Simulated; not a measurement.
# Ir4Ge8Tb4, r2SCAN: a self-consistent calculation at fixed positions

Program: an electronic-structure code (development build), plane waves with its own PAW datasets. The cell is a slab in vacuum. It was generated, and needn't be a real material.

## Input

Lengths are in Å, energies in eV and positions fractional. Keys for the starting density, mixing and convergence are left out.

```yaml
crystal:
  lattice:
    - [4.380012, 0.0, 0.0]
    - [-2.840258, -9.10025, 0.0]
    - [0.0, 0.0, 20.375311]
  atoms:
    - { symbol: Ir, position: [0.605687, 0.023624, 0.216245] }
    - { symbol: Ir, position: [0.325915, 0.595662, 0.107914] }
    - { symbol: Ir, position: [0.263543, 0.364779, 0.289214] }
    - { symbol: Ir, position: [0.64815, 0.249381, 0.034104] }
    - { symbol: Ge, position: [0.734552, 0.222028, 0.310773] }
    - { symbol: Ge, position: [0.160342, 0.293985, 0.090481] }
    - { symbol: Ge, position: [0.133056, 0.160002, 0.196917] }
    - { symbol: Ge, position: [0.795717, 0.539967, 0.049876] }
    - { symbol: Ge, position: [0.513532, 0.8045, 0.289136] }
    - { symbol: Ge, position: [0.386546, 0.581064, 0.230174] }
    - { symbol: Tb, position: [0.945134, 0.80584, 0.15758] }
    - { symbol: Tb, position: [0.909374, 0.579579, 0.344054] }
    - { symbol: Ge, position: [0.545812, 0.033033, 0.098696] }
    - { symbol: Ge, position: [0.409827, 0.797788, 0.034652] }
    - { symbol: Tb, position: [0.12268, 0.033312, 0.33542] }
    - { symbol: Tb, position: [0.750183, 0.360419, 0.174971] }
kpoints:
  mp_grid: { grid: [4, 2, 1], shift: [0.5, 0.5, 0.0] }
magnetization:
  spin_polarized: false
scf:
  occupations: { method: fermi_dirac }
  lower_state_search: standard
hamiltonian:
  pseudopotentials: { kind: paw }
  xc: r2scan
basis:
  ecutwfc: 500
```

## Result

- Free energy: -122027.2783 eV per cell, -7626.7049 eV per atom (its zero depends on the PAW datasets)
- Energy extrapolated to zero smearing: -122026.9267 eV per cell
- Valence electrons: 256
- k-points at the start of the run: 4
- Spin: not polarised

Electrons near each atom are the smooth valence density's integral over a sphere (radii in Å: Ir 1.40, Ge 1.40, Tb 1.40). The spheres may overlap, only waves up to 11 Å⁻¹ are summed, and the values aren't ionic charges.

| Atom | Electrons |
|---|---|
| Ir 1 | 16.23 |
| Ir 2 | 16.17 |
| Ir 3 | 16.15 |
| Ir 4 | 16.00 |
| Ge 5 | 13.24 |
| Ge 6 | 13.20 |
| Ge 7 | 13.36 |
| Ge 8 | 12.92 |
| Ge 9 | 13.12 |
| Ge 10 | 13.40 |
| Tb 11 | 16.76 |
| Tb 12 | 16.74 |
| Ge 13 | 13.21 |
| Ge 14 | 12.91 |
| Tb 15 | 16.80 |
| Tb 16 | 16.93 |

Long-wave Fourier components of the smooth valence density, as the integral over the cell of the density times exp(-iG·r), in electrons:

| h k l | d, Å | Re | Im |
|---|---|---|---|
| 0 0 1 | 20.375 | 75.3 | -187 |
| 0 0 2 | 10.188 | -56.3 | -54.6 |
| 0 1 0 | 9.100 | -8.57 | -18.4 |
| 0 1 1 | 8.309 | -23.0 | -2.52 |
| 0 1 -1 | 8.309 | 6.70 | -6.21 |
| 0 0 3 | 6.792 | 24.2 | -12.6 |
| 0 1 2 | 6.787 | -12.2 | 13.2 |
| 0 1 -2 | 6.787 | -7.14 | 3.95 |
| 0 1 3 | 5.443 | -1.02 | 8.53 |
| 0 1 -3 | 5.443 | -12.8 | -14.3 |
| 0 0 4 | 5.094 | -6.56 | -57.7 |
| 0 2 0 | 4.550 | -7.66 | -11.9 |
| 0 1 4 | 4.445 | -3.56 | 6.65 |
| 0 1 -4 | 4.445 | 6.34 | -18.9 |

This state isn't known to be the ground state. Spin polarisation was switched off, and a magnetic state may lie much lower.
